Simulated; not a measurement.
# Si2Ir2Nd, r2SCAN +U: a self-consistent calculation at fixed positions

Program: an electronic-structure code (development build), plane waves with its own PAW datasets. The cell is a known structure type with other elements put in, at an estimated volume. It was generated, and needn't be a real material.

## Input

Lengths are in Å, energies in eV and positions fractional. Keys for the starting density, mixing and convergence are left out.

```yaml
crystal:
  lattice:
    - [0.0, 4.12123779, 0.0]
    - [4.12123779, 0.0, 0.0]
    - [2.0606194, 2.0606194, -5.06993872]
  atoms:
    - { symbol: Si, position: [0.372, 0.372, 0.256], spin: 0.0 }
    - { symbol: Si, position: [0.628, 0.628, 0.744], spin: 0.0 }
    - { symbol: Ir, position: [0.75, 0.25, 0.5], spin: 1.0 }
    - { symbol: Ir, position: [0.25, 0.75, 0.5], spin: 1.0 }
    - { symbol: Nd, position: [0.0, 0.0, 0.0], spin: 3.0 }
kpoints:
  mp_grid: { grid: [5, 5, 4], shift: [0.0, 0.0, 0.0] }
magnetization:
  spin_polarized: true
scf:
  occupations: { method: cold, width: 0.233 }
hamiltonian:
  pseudopotentials: { kind: paw }
  xc: r2scan
  hubbard:
    projectors: all-electron-ortho-atomic
    sites:
      - { species: Ir, l: d, u: 3.23, j: 0.75 }
      - { species: Nd, l: f, u: 7.18, j: 0.9 }
basis:
  ecutwfc: 500
```

## Result

- Free energy: -32523.6255 eV per cell, -6504.7251 eV per atom (its zero depends on the PAW datasets)
- Energy extrapolated to zero smearing: -32523.6225 eV per cell
- Valence electrons: 56
- k-points at the start of the run: 33
- Spin: collinear
- Total spin moment of the cell: about 3.2 μB

Electrons near each atom are the smooth valence density's integral over a sphere (radii in Å: Si 1.40, Ir 1.40, Nd 1.40). The spheres may overlap, only waves up to 11 Å⁻¹ are summed, and the values aren't ionic charges. The spin moments are the program's own, from other spheres that don't overlap.

| Atom | Electrons | Spin moment, μB |
|---|---|---|
| Si 1 | 3.94 | 0.00 |
| Si 2 | 3.94 | 0.00 |
| Ir 3 | 16.34 | 0.01 |
| Ir 4 | 16.34 | 0.01 |
| Nd 5 | 11.43 | 3.06 |

Long-wave Fourier components of the smooth valence density, as its integral over the cell times exp(-iG·r), in electrons:

| h k l | d, Å | Re | Im |
|---|---|---|---|
| 0 0 1 | 5.070 | -17.9 | 0.00 |
| 0 1 0 | 3.818 | 5.86 | 0.00 |
| 0 1 1 | 3.818 | 5.86 | 0.00 |
| 1 0 0 | 3.818 | 5.86 | 0.00 |
| 1 0 1 | 3.818 | 5.86 | 0.00 |
| 1 -1 0 | 2.914 | -11.4 | 0.00 |
| 1 1 1 | 2.914 | -11.4 | 0.00 |
| 0 1 2 | 2.613 | 6.28 | 0.00 |
| 0 1 -1 | 2.613 | 6.28 | 0.00 |
| 1 0 2 | 2.613 | 6.28 | 0.00 |
| 1 0 -1 | 2.613 | 6.28 | 0.00 |
| 0 0 2 | 2.535 | 20.2 | 0.00 |
| 1 1 2 | 2.526 | 21.4 | 0.00 |
| 1 -1 1 | 2.526 | 21.4 | 0.00 |

This state isn't known to be the ground state. An open f shell has many self-consistent states, and a run often ends in a higher one.
